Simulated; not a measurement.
# S8B4Ba2, r2SCAN: a self-consistent calculation at fixed positions

Program: an electronic-structure code (development build), plane waves with its own PAW datasets. The cell is strained, with displaced atoms. It was generated, and needn't be a real material.

## Input

Lengths are in Å, energies in eV and positions fractional. Keys for the starting density, mixing and convergence are left out.

```yaml
crystal:
  lattice:
    - [6.59067, -0.009903, 0.006218]
    - [3.307031, -7.881071, -0.017654]
    - [2.13395, -0.01811, -5.619393]
  atoms:
    - { symbol: S, position: [0.276535, 0.028284, 0.767872] }
    - { symbol: S, position: [0.299661, 0.972774, 0.25826] }
    - { symbol: B, position: [0.874438, 0.728349, 0.627293] }
    - { symbol: B, position: [0.602372, 0.273305, 0.124104] }
    - { symbol: B, position: [0.451225, 0.04071, 0.94463] }
    - { symbol: B, position: [0.487769, 0.959397, 0.44382] }
    - { symbol: S, position: [0.421534, 0.271657, 0.951553] }
    - { symbol: S, position: [0.695484, 0.73111, 0.456086] }
    - { symbol: Ba, position: [0.894389, 0.306792, 0.534785] }
    - { symbol: Ba, position: [0.208629, 0.692266, 0.0363] }
    - { symbol: S, position: [0.680746, 0.099404, 0.331087] }
    - { symbol: S, position: [0.783051, 0.90486, 0.831445] }
    - { symbol: S, position: [0.154402, 0.567334, 0.575084] }
    - { symbol: S, position: [0.714054, 0.431944, 0.076731] }
kpoints:
  mp_grid: { grid: [3, 3, 3], shift: [0.0, 0.5, 0.5] }
magnetization:
  spin_polarized: false
scf:
  occupations: { method: gaussian, width: 0.0482 }
  lower_state_search: "off"
hamiltonian:
  pseudopotentials: { kind: paw }
  xc: r2scan
basis:
  ecutwfc: 500
```

## Result

- Free energy: -19817.6414 eV per cell, -1415.5458 eV per atom (its zero depends on the PAW datasets)
- Energy extrapolated to zero smearing: -19817.6414 eV per cell
- Valence electrons: 80
- k-points at the start of the run: 14
- Spin: not polarised

Electrons near each atom are the smooth valence density's integral over a sphere (radii in Å: S 1.32, B 1.15, Ba 1.40). The spheres may overlap, only waves up to 11 Å⁻¹ are summed, and the values aren't ionic charges.

| Atom | Electrons |
|---|---|
| S 1 | 5.64 |
| S 2 | 5.63 |
| B 3 | 3.34 |
| B 4 | 3.42 |
| B 5 | 3.30 |
| B 6 | 3.18 |
| S 7 | 5.66 |
| S 8 | 5.68 |
| Ba 9 | 7.31 |
| Ba 10 | 7.32 |
| S 11 | 5.62 |
| S 12 | 5.61 |
| S 13 | 5.54 |
| S 14 | 5.60 |

Long-wave Fourier components of the smooth valence density, as the integral over the cell of the density times exp(-iG·r), in electrons:

| h k l | d, Å | Re | Im |
|---|---|---|---|
| 0 1 0 | 7.876 | 6.67 | -0.18 |
| 1 1 0 | 5.742 | -3.96 | 2.79 |
| 1 0 0 | 5.738 | -4.88 | 2.45 |
| 0 0 1 | 5.621 | 0.28 | 0.02 |
| 1 1 1 | 4.914 | 5.93 | 1.25 |
| 1 0 1 | 4.897 | -6.36 | -2.13 |
| 0 1 1 | 4.587 | -1.82 | -1.92 |
| 0 1 -1 | 4.564 | 2.25 | -2.04 |
| 1 2 0 | 3.999 | -13.2 | -7.29 |
| 1 -1 0 | 3.995 | -13.0 | -7.19 |
| 0 2 0 | 3.938 | -0.63 | 0.02 |
| 1 2 1 | 3.692 | -0.30 | 4.73 |
| 1 -1 1 | 3.671 | 0.21 | -4.50 |
| 1 0 -1 | 3.485 | -9.34 | -11.4 |

This state isn't known to be the ground state.
